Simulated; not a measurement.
# F2Ti4S8, r2SCAN: a self-consistent calculation at fixed positions

Program: an electronic-structure code (development build), plane waves with its own PAW datasets. The cell is a known structure type with other elements put in, at an estimated volume. It was generated, and needn't be a real material.

## Input

Lengths are in Å, energies in eV and positions fractional. Keys for the starting density, mixing and convergence are left out.

```yaml
crystal:
  lattice:
    - [0.0, 4.94439, 4.94439]
    - [4.94439, 0.0, 4.94439]
    - [4.94439, 4.94439, 0.0]
  atoms:
    - { symbol: F, position: [0.125, 0.125, 0.125] }
    - { symbol: F, position: [0.875, 0.875, 0.875] }
    - { symbol: Ti, position: [0.5, 0.5, 0.5] }
    - { symbol: Ti, position: [0.0, 0.5, 0.5] }
    - { symbol: Ti, position: [0.5, 0.5, 0.0] }
    - { symbol: Ti, position: [0.5, 0.0, 0.5] }
    - { symbol: S, position: [0.25525, 0.25525, 0.25525] }
    - { symbol: S, position: [0.26575, 0.74475, 0.74475] }
    - { symbol: S, position: [0.25525, 0.25525, 0.73425] }
    - { symbol: S, position: [0.74475, 0.26575, 0.74475] }
    - { symbol: S, position: [0.73425, 0.25525, 0.25525] }
    - { symbol: S, position: [0.74475, 0.74475, 0.74475] }
    - { symbol: S, position: [0.25525, 0.73425, 0.25525] }
    - { symbol: S, position: [0.74475, 0.74475, 0.26575] }
kpoints:
  mp_grid: { grid: [3, 3, 3], shift: [0.0, 0.0, 0.0] }
magnetization:
  spin_polarized: false
scf:
  occupations: { method: cold, width: 0.1975 }
  lower_state_search: "off"
hamiltonian:
  pseudopotentials: { kind: paw }
  xc: r2scan
basis:
  ecutwfc: 500
```

## Result

- Free energy: -18893.8789 eV per cell, -1349.5628 eV per atom (its zero depends on the PAW datasets)
- Energy extrapolated to zero smearing: -18893.8712 eV per cell
- Valence electrons: 110
- k-points at the start of the run: 4
- Spin: not polarised

Electrons near each atom are the smooth valence density's integral over a sphere (radii in Å: F 0.96, Ti 1.40, S 1.32). The spheres may overlap, only waves up to 11 Å⁻¹ are summed, and the values aren't ionic charges.

| Atom | Electrons |
|---|---|
| F 1 | 6.65 |
| F 2 | 6.65 |
| Ti 3 | 11.06 |
| Ti 4 | 11.06 |
| Ti 5 | 11.06 |
| Ti 6 | 11.06 |
| S 7 | 5.38 |
| S 8 | 5.38 |
| S 9 | 5.38 |
| S 10 | 5.38 |
| S 11 | 5.38 |
| S 12 | 5.38 |
| S 13 | 5.38 |
| S 14 | 5.38 |

Long-wave Fourier components of the smooth valence density, as its integral over the cell times exp(-iG·r), in electrons:

| h k l | d, Å | Re | Im |
|---|---|---|---|
| 0 0 1 | 5.709 | -12.9 | 0.00 |
| 0 1 0 | 5.709 | -12.9 | 0.00 |
| 1 0 0 | 5.709 | -12.9 | 0.00 |
| 1 1 1 | 5.709 | 12.9 | 0.00 |
| 0 1 -1 | 3.496 | 11.8 | 0.00 |
| 1 0 -1 | 3.496 | 11.8 | 0.00 |
| 1 1 2 | 3.496 | -11.8 | 0.00 |
| 1 2 1 | 3.496 | -11.8 | 0.00 |
| 1 -1 0 | 3.496 | 11.8 | 0.00 |
| 2 1 1 | 3.496 | -11.8 | 0.00 |
| 0 1 2 | 2.982 | -21.5 | 0.00 |
| 0 2 1 | 2.982 | -21.5 | 0.00 |
| 1 0 2 | 2.982 | -21.5 | 0.00 |
| 1 1 -1 | 2.982 | 21.5 | 0.00 |

This state isn't known to be the ground state.
